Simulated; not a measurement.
# F2Ba2O2Pd, PBE: a self-consistent calculation at fixed positions

Program: an electronic-structure code (development build), plane waves with its own PAW datasets. The cell is strained, with displaced atoms. It was generated, and needn't be a real material.

## Input

Lengths are in Å, energies in eV and positions fractional. Keys for the starting density, mixing and convergence are left out.

```yaml
crystal:
  lattice:
    - [-0.060512, 3.960925, -0.04069]
    - [4.138701, -0.060512, 0.004731]
    - [2.031068, 2.019234, -6.879507]
  atoms:
    - { symbol: F, position: [0.770358, 0.253791, 0.476215] }
    - { symbol: F, position: [0.259723, 0.736732, 0.506892] }
    - { symbol: Ba, position: [0.373478, 0.34252, 0.264942] }
    - { symbol: Ba, position: [0.637315, 0.594262, 0.786813] }
    - { symbol: O, position: [0.559452, 0.028916, 0.980336] }
    - { symbol: O, position: [0.016241, 0.418092, 0.990411] }
    - { symbol: Pd, position: [0.980495, 0.974095, 0.027509] }
kpoints:
  mp_grid: { grid: [5, 5, 3], shift: [0.0, 0.5, 0.5] }
magnetization:
  spin_polarized: false
scf:
  occupations: { method: fermi_dirac }
  lower_state_search: "off"
hamiltonian:
  pseudopotentials: { kind: paw }
  xc: pbe
basis:
  ecutwfc: 420
```

## Result

- Free energy: -21627.9266 eV per cell, -3089.7038 eV per atom (its zero depends on the PAW datasets)
- Energy extrapolated to zero smearing: -21627.9118 eV per cell
- Valence electrons: 64
- k-points at the start of the run: 38
- Spin: not polarised

Electrons near each atom are the smooth valence density's integral over a sphere (radii in Å: F 0.96, Ba 1.40, O 0.95, Pd 1.40). The spheres may overlap, only waves up to 11 Å⁻¹ are summed, and the values aren't ionic charges.

| Atom | Electrons |
|---|---|
| F 1 | 6.71 |
| F 2 | 6.69 |
| Ba 3 | 7.49 |
| Ba 4 | 7.57 |
| O 5 | 5.80 |
| O 6 | 5.82 |
| Pd 7 | 18.09 |

Long-wave Fourier components of the smooth valence density, as the integral over the cell of the density times exp(-iG·r), in electrons:

| h k l | d, Å | Re | Im |
|---|---|---|---|
| 0 0 1 | 6.860 | 15.0 | -2.64 |
| 0 1 0 | 3.963 | 6.18 | -2.65 |
| 0 1 1 | 3.959 | 6.02 | -3.62 |
| 1 0 1 | 3.825 | 6.65 | 1.82 |
| 1 0 0 | 3.783 | 7.29 | 3.21 |
| 0 0 2 | 3.430 | 24.8 | 1.45 |
| 0 1 -1 | 3.071 | 17.5 | 2.13 |
| 0 1 2 | 3.065 | 18.2 | -4.89 |
| 1 0 2 | 3.024 | 13.3 | -3.38 |
| 1 0 -1 | 2.964 | 14.6 | 5.56 |
| 1 -1 0 | 2.904 | -1.09 | 2.81 |
| 1 1 1 | 2.819 | -1.41 | 1.22 |
| 1 -1 1 | 2.690 | 13.5 | -0.75 |
| 1 -1 -1 | 2.659 | 13.6 | 3.44 |

This state isn't known to be the ground state.
